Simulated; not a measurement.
# EuS2Rb, PBE: a self-consistent calculation at fixed positions

Program: an electronic-structure code (development build), plane waves with its own PAW datasets. The cell is a known structure type with other elements put in, then strained and with its atoms displaced. It was generated, and needn't be a real material.

## Input

Lengths are in Å, energies in eV and positions fractional. Keys for the starting density, mixing and convergence are left out.

```yaml
crystal:
  lattice:
    - [4.31755, -0.051365, 0.005166]
    - [-2.203258, 3.807568, -0.048116]
    - [-2.164412, 1.192768, 7.822723]
  atoms:
    - { symbol: Eu, position: [0.496352, 0.509736, 0.505945] }
    - { symbol: S, position: [0.247951, 0.763709, 0.699609] }
    - { symbol: S, position: [0.739186, 0.224703, 0.293845] }
    - { symbol: Rb, position: [0.017447, 0.015367, 0.994308] }
kpoints:
  mp_grid: { grid: [5, 5, 3], shift: [0.5, 0.5, 0.5] }
magnetization:
  spin_polarized: false
scf:
  occupations: { method: fermi_dirac }
  lower_state_search: "off"
hamiltonian:
  pseudopotentials: { kind: paw }
  xc: pbe
basis:
  ecutwfc: 420
```

## Result

- Free energy: -13837.9803 eV per cell, -3459.4951 eV per atom (its zero depends on the PAW datasets)
- Energy extrapolated to zero smearing: -13837.5550 eV per cell
- Valence electrons: 38
- k-points at the start of the run: 38
- Spin: not polarised

Electrons near each atom are the smooth valence density's integral over a sphere (radii in Å: Eu 1.40, S 1.32, Rb 1.40). The spheres may overlap, only waves up to 11 Å⁻¹ are summed, and the values aren't ionic charges.

| Atom | Electrons |
|---|---|
| Eu 1 | 14.57 |
| S 2 | 5.28 |
| S 3 | 5.23 |
| Rb 4 | 7.46 |

Long-wave Fourier components of the smooth valence density, as its integral over the cell times exp(-iG·r), in electrons:

| h k l | d, Å | Re | Im |
|---|---|---|---|
| 0 0 1 | 7.839 | -10.6 | 0.76 |
| 0 0 2 | 3.919 | 10.7 | -0.74 |
| 0 1 0 | 3.746 | -5.09 | 0.23 |
| 1 -1 -1 | 3.731 | -4.41 | -1.64 |
| 1 0 0 | 3.660 | -6.15 | -0.84 |
| 1 -1 0 | 3.619 | 9.12 | 0.85 |
| 0 1 1 | 3.574 | 9.15 | -1.79 |
| 1 0 -1 | 3.549 | 9.37 | -0.20 |
| 0 1 -1 | 3.215 | 20.2 | -0.75 |
| 1 -1 -2 | 3.164 | 19.5 | 1.01 |
| 1 0 1 | 3.124 | 19.8 | -0.13 |
| 1 -1 1 | 2.970 | -3.38 | -0.32 |
| 1 0 -2 | 2.928 | -2.42 | -1.65 |
| 0 1 2 | 2.913 | -2.96 | 1.35 |

This state isn't known to be the ground state.
